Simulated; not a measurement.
# AgCl, PBE: a self-consistent calculation at fixed positions

Program: an electronic-structure code (development build), plane waves with its own PAW datasets. The cell is a known structure type with other elements put in, at an estimated volume. It was generated, and needn't be a real material.

## Input

Lengths are in Å, energies in eV and positions fractional. Keys for the starting density, mixing and convergence are left out.

```yaml
crystal:
  lattice:
    - [0.0, 2.914996, 2.914996]
    - [2.914996, 0.0, 2.914996]
    - [2.914996, 2.914996, 0.0]
  atoms:
    - { symbol: Ag, position: [0.0, 0.0, 0.0] }
    - { symbol: Cl, position: [0.25, 0.25, 0.25] }
kpoints:
  mp_grid: { grid: [5, 5, 5], shift: [0.0, 0.0, 0.0] }
magnetization:
  spin_polarized: false
scf:
  occupations: { method: cold, width: 0.1084 }
  lower_state_search: "off"
hamiltonian:
  pseudopotentials: { kind: paw }
  xc: pbe
basis:
  ecutwfc: 420
```

## Result

- Free energy: -8670.8686 eV per cell, -4335.4343 eV per atom (its zero depends on the PAW datasets)
- Energy extrapolated to zero smearing: -8670.8686 eV per cell
- Valence electrons: 26
- k-points at the start of the run: 10
- Spin: not polarised

Electrons near each atom are the smooth valence density's integral over a sphere (radii in Å: Ag 1.40, Cl 1.28). The spheres may overlap, only waves up to 11 Å⁻¹ are summed, and the values aren't ionic charges.

| Atom | Electrons |
|---|---|
| Ag 1 | 18.01 |
| Cl 2 | 6.28 |

Long-wave Fourier components of the smooth valence density, as its integral over the cell times exp(-iG·r), in electrons:

| h k l | d, Å | Re | Im |
|---|---|---|---|
| 0 0 1 | 3.366 | 13.6 | -4.05 |
| 0 1 0 | 3.366 | 13.6 | -4.05 |
| 1 0 0 | 3.366 | 13.6 | -4.05 |
| 1 1 1 | 3.366 | 13.6 | 4.05 |
| 0 1 1 | 2.915 | 9.06 | 0.00 |
| 1 0 1 | 2.915 | 9.06 | 0.00 |
| 1 1 0 | 2.915 | 9.06 | 0.00 |
| 0 1 -1 | 2.061 | 10.3 | 0.00 |
| 1 0 -1 | 2.061 | 10.3 | 0.00 |
| 1 1 2 | 2.061 | 10.3 | 0.00 |
| 1 2 1 | 2.061 | 10.3 | 0.00 |
| 1 -1 0 | 2.061 | 10.3 | 0.00 |
| 2 1 1 | 2.061 | 10.3 | 0.00 |
| 0 1 2 | 1.758 | 6.93 | 0.79 |

This state isn't known to be the ground state.
